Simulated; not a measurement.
# Ir3RbSe2, PBE: a self-consistent calculation at fixed positions

Program: an electronic-structure code (development build), plane waves with its own PAW datasets. The cell is a known structure type with other elements put in, then strained and with its atoms displaced. It was generated, and needn't be a real material.

## Input

Lengths are in Å, energies in eV and positions fractional. Keys for the starting density, mixing and convergence are left out.

```yaml
crystal:
  lattice:
    - [5.967842, 0.103592, 0.053609]
    - [-2.894208, 5.125058, -0.00033]
    - [0.04582, 0.026129, 5.033578]
  atoms:
    - { symbol: Ir, position: [0.498041, 0.994939, 0.98676] }
    - { symbol: Ir, position: [0.997479, 0.471066, 0.038654] }
    - { symbol: Ir, position: [0.486003, 0.492644, 0.965529] }
    - { symbol: Rb, position: [0.993903, 0.947209, 0.498672] }
    - { symbol: Se, position: [0.673189, 0.337954, 0.36932] }
    - { symbol: Se, position: [0.354305, 0.704538, 0.692247] }
kpoints:
  mp_grid: { grid: [4, 4, 4], shift: [0.5, 0.5, 0.5] }
magnetization:
  spin_polarized: false
scf:
  occupations: { method: fermi_dirac }
  lower_state_search: "off"
hamiltonian:
  pseudopotentials: { kind: paw }
  xc: pbe
basis:
  ecutwfc: 420
```

## Result

- Free energy: -50008.2394 eV per cell, -8334.7066 eV per atom (its zero depends on the PAW datasets)
- Energy extrapolated to zero smearing: -50008.1264 eV per cell
- Valence electrons: 92
- k-points at the start of the run: 32
- Spin: not polarised

Electrons near each atom are the smooth valence density's integral over a sphere (radii in Å: Ir 1.40, Rb 1.40, Se 1.40). The spheres may overlap, only waves up to 11 Å⁻¹ are summed, and the values aren't ionic charges.

| Atom | Electrons |
|---|---|
| Ir 1 | 16.00 |
| Ir 2 | 15.74 |
| Ir 3 | 15.81 |
| Rb 4 | 7.47 |
| Se 5 | 15.08 |
| Se 6 | 15.77 |

Long-wave Fourier components of the smooth valence density, as its integral over the cell times exp(-iG·r), in electrons:

| h k l | d, Å | Re | Im |
|---|---|---|---|
| 1 0 0 | 5.247 | -22.2 | 0.36 |
| 0 1 0 | 5.174 | -18.6 | 0.92 |
| 1 -1 0 | 5.092 | -22.5 | 0.54 |
| 0 0 1 | 5.033 | 20.2 | 3.51 |
| 1 0 1 | 3.670 | 6.66 | -14.3 |
| 0 1 1 | 3.626 | -28.7 | 1.74 |
| 1 -1 1 | 3.598 | -25.6 | 9.75 |
| 1 0 -1 | 3.595 | -27.0 | 4.02 |
| 0 1 -1 | 3.590 | 8.53 | -3.58 |
| 1 -1 -1 | 3.561 | 6.81 | 5.53 |
| 1 1 0 | 3.032 | 14.9 | -4.33 |
| 2 -1 0 | 2.982 | 15.8 | -1.87 |
| 1 -2 0 | 2.942 | 13.6 | -1.34 |
| 2 0 0 | 2.623 | 20.8 | 3.82 |

This state isn't known to be the ground state.
